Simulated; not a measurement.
# La2NiO4, PBEsol: a self-consistent calculation at fixed positions

Program: an electronic-structure code (development build), plane waves with its own PAW datasets. The cell matches entry 2002186 of the Crystallography Open Database, at 1.028 times its volume per atom.

## Input

Lengths are in Å, energies in eV and positions fractional. Keys for the starting density, mixing and convergence are left out.

```yaml
crystal:
  lattice:
    - [-1.95623073, 1.95623073, 6.40115436]
    - [1.95623073, -1.95623073, 6.40115436]
    - [1.95623073, 1.95623073, -6.40115436]
  atoms:
    - { symbol: La, position: [0.3625, 0.3625, 0.0] }
    - { symbol: La, position: [0.6375, 0.6375, 0.0] }
    - { symbol: Ni, position: [0.0, 0.0, 0.0] }
    - { symbol: O, position: [0.5, 0.0, 0.5] }
    - { symbol: O, position: [0.0, 0.5, 0.5] }
    - { symbol: O, position: [0.1797, 0.1797, 0.0] }
    - { symbol: O, position: [0.8203, 0.8203, 0.0] }
kpoints:
  mp_grid: { grid: [5, 5, 6], shift: [0.5, 0.5, 0.5] }
magnetization:
  spin_polarized: false
scf:
  occupations: { method: fermi_dirac, width: 0.0826 }
  lower_state_search: "off"
hamiltonian:
  pseudopotentials: { kind: paw }
  xc: pbesol
basis:
  ecutwfc: 420
```

## Result

- Free energy: -20378.9619 eV per cell, -2911.2803 eV per atom (its zero depends on the PAW datasets)
- Energy extrapolated to zero smearing: -20378.9327 eV per cell
- Valence electrons: 64
- k-points at the start of the run: 45
- Spin: not polarised

Electrons near each atom are the smooth valence density's integral over a sphere (radii in Å: La 1.40, Ni 1.38, O 0.95). The spheres may overlap, only waves up to 11 Å⁻¹ are summed, and the values aren't ionic charges.

| Atom | Electrons |
|---|---|
| La 1 | 8.18 |
| La 2 | 8.18 |
| Ni 3 | 18.14 |
| O 4 | 5.67 |
| O 5 | 5.67 |
| O 6 | 5.56 |
| O 7 | 5.56 |

Long-wave Fourier components of the smooth valence density, as its integral over the cell times exp(-iG·r), in electrons:

| h k l | d, Å | Re | Im |
|---|---|---|---|
| 1 1 -1 | 6.401 | 18.2 | 0.00 |
| 0 1 0 | 3.742 | 11.9 | 0.00 |
| 0 1 -1 | 3.742 | 11.9 | 0.00 |
| 1 0 0 | 3.742 | 11.9 | 0.00 |
| 1 0 -1 | 3.742 | 11.9 | 0.00 |
| 2 2 -2 | 3.201 | 13.0 | 0.00 |
| 1 2 -2 | 2.884 | 11.1 | 0.00 |
| 1 2 -1 | 2.884 | 11.1 | 0.00 |
| 2 1 -2 | 2.884 | 11.1 | 0.00 |
| 2 1 -1 | 2.884 | 11.1 | 0.00 |
| 0 0 1 | 2.767 | 20.1 | 0.00 |
| 1 -1 0 | 2.767 | 20.1 | 0.00 |
| 0 2 -1 | 2.539 | -1.50 | 0.00 |
| 1 1 0 | 2.539 | -1.50 | 0.00 |

This state isn't known to be the ground state.
